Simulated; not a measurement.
# Ru2Cr2O8, a composed functional: a self-consistent calculation at fixed positions

Program: an electronic-structure code (development build), plane waves with its own PAW datasets. The cell is a known structure type with other elements put in, at an estimated volume. It was generated, and needn't be a real material.

## Input

Lengths are in Å, energies in eV and positions fractional. Keys for the starting density, mixing and convergence are left out.

```yaml
crystal:
  lattice:
    - [2.826719, 4.251336, 0.0]
    - [2.826719, -4.251336, 0.0]
    - [0.0, 0.0, -6.380075]
  atoms:
    - { symbol: Ru, position: [0.0, 0.0, 0.0] }
    - { symbol: Ru, position: [0.0, 0.0, 0.5] }
    - { symbol: Cr, position: [0.357, 0.643, 0.75] }
    - { symbol: Cr, position: [0.643, 0.357, 0.25] }
    - { symbol: O, position: [0.24, 0.76, 0.967] }
    - { symbol: O, position: [0.76, 0.24, 0.467] }
    - { symbol: O, position: [0.76, 0.24, 0.033] }
    - { symbol: O, position: [0.24, 0.76, 0.533] }
    - { symbol: O, position: [0.722, 0.778, 0.75] }
    - { symbol: O, position: [0.278, 0.222, 0.25] }
    - { symbol: O, position: [0.778, 0.722, 0.25] }
    - { symbol: O, position: [0.222, 0.278, 0.75] }
kpoints:
  mp_grid: { grid: [4, 4, 3], shift: [0.5, 0.5, 0.0] }
magnetization:
  spin_polarized: false
scf:
  occupations: { method: fermi_dirac, width: 0.0673 }
  lower_state_search: "off"
hamiltonian:
  pseudopotentials: { kind: paw }
  xc: { exchange: r2scan, correlation: pbesol }
basis:
  ecutwfc: 500
```

## Result

- Free energy: -23125.5581 eV per cell, -1927.1298 eV per atom (its zero depends on the PAW datasets)
- Energy extrapolated to zero smearing: -23125.5334 eV per cell
- Valence electrons: 108
- k-points at the start of the run: 12
- Spin: not polarised

Electrons near each atom are the smooth valence density's integral over a sphere (radii in Å: Ru 1.40, Cr 1.40, O 0.95). The spheres may overlap, only waves up to 11 Å⁻¹ are summed, and the values aren't ionic charges.

| Atom | Electrons |
|---|---|
| Ru 1 | 15.04 |
| Ru 2 | 15.04 |
| Cr 3 | 15.82 |
| Cr 4 | 15.82 |
| O 5 | 5.68 |
| O 6 | 5.68 |
| O 7 | 5.68 |
| O 8 | 5.68 |
| O 9 | 5.75 |
| O 10 | 5.75 |
| O 11 | 5.75 |
| O 12 | 5.75 |

Long-wave Fourier components of the smooth valence density, as its integral over the cell times exp(-iG·r), in electrons:

| h k l | d, Å | Re | Im |
|---|---|---|---|
| 0 1 0 | 4.708 | 12.4 | 0.00 |
| 1 0 0 | 4.708 | 12.4 | 0.00 |
| 1 -1 0 | 4.251 | 17.9 | 0.00 |
| 0 1 1 | 3.788 | -20.3 | 0.00 |
| 0 1 -1 | 3.788 | 20.3 | 0.00 |
| 1 0 1 | 3.788 | 20.3 | 0.00 |
| 1 0 -1 | 3.788 | -20.3 | 0.00 |
| 1 -1 1 | 3.538 | -25.7 | 0.00 |
| 1 -1 -1 | 3.538 | 25.7 | 0.00 |
| 0 0 2 | 3.190 | -0.69 | 0.00 |
| 1 1 0 | 2.827 | 35.4 | 0.00 |
| 0 1 2 | 2.641 | 28.3 | 0.00 |
| 0 1 -2 | 2.641 | 28.3 | 0.00 |
| 1 0 2 | 2.641 | 28.3 | 0.00 |

This state isn't known to be the ground state.
